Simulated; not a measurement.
# GdRh5, PBE +U: a self-consistent calculation at fixed positions

Program: an electronic-structure code (development build), plane waves with its own PAW datasets. The cell matches entry 1523670 of the Crystallography Open Database, at 1.037 times its volume per atom.

## Input

Lengths are in Å, energies in eV and positions fractional. Keys for the starting density, mixing and convergence are left out.

```yaml
crystal:
  lattice:
    - [5.23106361, 0.0, 0.0]
    - [-2.61553181, 4.5302347, 0.0]
    - [0.0, 0.0, 4.35854488]
  atoms:
    - { symbol: Gd, position: [0.0, 0.0, 0.0] }
    - { symbol: Rh, position: [0.5, 0.0, 0.5] }
    - { symbol: Rh, position: [0.5, 0.5, 0.5] }
    - { symbol: Rh, position: [0.0, 0.5, 0.5] }
    - { symbol: Rh, position: [0.3333, 0.6667, 0.0] }
    - { symbol: Rh, position: [0.6666, 0.3333, 0.0] }
kpoints:
  mp_grid: { grid: [4, 4, 4], shift: [0.0, 0.0, 0.0] }
magnetization:
  spin_polarized: true
scf:
  occupations: { method: fermi_dirac }
hamiltonian:
  pseudopotentials: { kind: paw }
  xc: pbe
  hubbard:
    projectors: atomic
    sites:
      - { species: Gd, l: f, u_eff: 3.9 }
      - { species: Rh, l: d, u_eff: 1.12 }
basis:
  ecutwfc: 420
```

## Result

- Free energy: -41345.3160 eV per cell, -6890.8860 eV per atom (its zero depends on the PAW datasets)
- Energy extrapolated to zero smearing: -41345.2034 eV per cell
- Valence electrons: 103
- k-points at the start of the run: 21
- Spin: collinear
- Total spin moment of the cell: about 7.0 μB

Electrons near each atom are the smooth valence density's integral over a sphere (radii in Å: Gd 1.40, Rh 1.40). The spheres may overlap, only waves up to 11 Å⁻¹ are summed, and the values aren't ionic charges. The spin moments are the program's own, from other spheres that don't overlap.

| Atom | Electrons | Spin moment, μB |
|---|---|---|
| Gd 1 | 15.62 | 7.04 |
| Rh 2 | 16.40 | -0.05 |
| Rh 3 | 16.40 | -0.05 |
| Rh 4 | 16.40 | -0.05 |
| Rh 5 | 16.37 | -0.03 |
| Rh 6 | 16.37 | -0.03 |

Long-wave Fourier components of the smooth valence density, as its integral over the cell times exp(-iG·r), in electrons:

| h k l | d, Å | Re | Im |
|---|---|---|---|
| 0 1 0 | 4.530 | -13.8 | 0.00 |
| 1 0 0 | 4.530 | -13.8 | 0.00 |
| 1 -1 0 | 4.530 | -13.8 | 0.00 |
| 0 0 1 | 4.359 | -0.03 | 0.00 |
| 0 1 1 | 3.141 | 10.7 | 0.00 |
| 0 1 -1 | 3.141 | 10.7 | 0.00 |
| 1 0 1 | 3.141 | 10.7 | 0.00 |
| 1 0 -1 | 3.141 | 10.7 | 0.00 |
| 1 -1 1 | 3.141 | 10.7 | 0.00 |
| 1 -1 -1 | 3.141 | 10.7 | 0.00 |
| 1 1 0 | 2.615 | 18.3 | 0.01 |
| 1 -2 0 | 2.615 | 18.3 | 0.01 |
| 2 -1 0 | 2.615 | 18.3 | 0.01 |
| 0 2 0 | 2.265 | 23.5 | 0.00 |

This state isn't known to be the ground state.
